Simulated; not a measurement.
# O8Dy2Cr2, r2SCAN: a self-consistent calculation at fixed positions

Program: an electronic-structure code (development build), plane waves with its own PAW datasets. The cell is strained, with displaced atoms. It was generated, and needn't be a real material.

## Input

Lengths are in Å, energies in eV and positions fractional. Keys for the starting density, mixing and convergence are left out.

```yaml
crystal:
  lattice:
    - [-3.761738, 3.682606, 3.168611]
    - [3.786715, -3.73598, 3.257772]
    - [3.707786, 3.681581, -3.229189]
  atoms:
    - { symbol: O, position: [0.793324, 0.339744, 0.051481] }
    - { symbol: O, position: [0.78173, 0.732275, 0.443553] }
    - { symbol: O, position: [0.222798, 0.266016, 0.557085] }
    - { symbol: O, position: [0.215067, 0.661781, 0.957738] }
    - { symbol: Dy, position: [0.116447, 0.864101, 0.252315] }
    - { symbol: Dy, position: [0.867624, 0.113739, 0.752114] }
    - { symbol: O, position: [0.632757, 0.184004, 0.446439] }
    - { symbol: O, position: [0.245625, 0.192032, 0.052711] }
    - { symbol: O, position: [0.366623, 0.804585, 0.550402] }
    - { symbol: O, position: [0.749998, 0.805864, 0.94214] }
    - { symbol: Cr, position: [0.619358, 0.372324, 0.255152] }
    - { symbol: Cr, position: [0.36449, 0.627187, 0.754746] }
kpoints:
  mp_grid: { grid: [4, 4, 4], shift: [0.5, 0.0, 0.5] }
magnetization:
  spin_polarized: false
scf:
  occupations: { method: fermi_dirac }
  lower_state_search: standard
hamiltonian:
  pseudopotentials: { kind: paw }
  xc: r2scan
basis:
  ecutwfc: 500
```

## Result

- Free energy: -32548.7984 eV per cell, -2712.3999 eV per atom (its zero depends on the PAW datasets)
- Energy extrapolated to zero smearing: -32548.4326 eV per cell
- Valence electrons: 116
- k-points at the start of the run: 32
- Spin: not polarised

Electrons near each atom are the smooth valence density's integral over a sphere (radii in Å: O 0.95, Dy 1.40, Cr 1.40). The spheres may overlap, only waves up to 11 Å⁻¹ are summed, and the values aren't ionic charges.

| Atom | Electrons |
|---|---|
| O 1 | 5.60 |
| O 2 | 5.63 |
| O 3 | 5.58 |
| O 4 | 5.64 |
| Dy 5 | 17.72 |
| Dy 6 | 17.75 |
| O 7 | 5.60 |
| O 8 | 5.63 |
| O 9 | 5.63 |
| O 10 | 5.61 |
| Cr 11 | 14.31 |
| Cr 12 | 14.38 |

Long-wave Fourier components of the smooth valence density, as the integral over the cell of the density times exp(-iG·r), in electrons:

| h k l | d, Å | Re | Im |
|---|---|---|---|
| 1 -1 0 | 5.290 | -0.43 | 0.42 |
| 0 0 1 | 5.214 | 0.08 | -0.22 |
| 0 1 0 | 4.896 | 7.67 | 1.72 |
| 0 1 -1 | 4.881 | -5.20 | -1.54 |
| 1 0 -1 | 4.860 | 8.25 | 0.19 |
| 1 0 0 | 4.802 | 4.23 | 0.26 |
| 1 -1 -1 | 3.747 | 52.9 | 1.00 |
| 1 -1 1 | 3.681 | -53.1 | 1.31 |
| 1 1 -1 | 3.213 | 2.86 | -0.30 |
| 1 -2 0 | 2.994 | 4.85 | 2.20 |
| 1 -2 1 | 2.974 | 4.88 | 2.10 |
| 2 -1 -1 | 2.960 | -3.82 | -0.43 |
| 1 0 -2 | 2.950 | 3.92 | -0.21 |
| 0 1 1 | 2.949 | -3.83 | 1.33 |

This state isn't known to be the ground state. Spin polarisation was switched off, and a magnetic state may lie much lower.
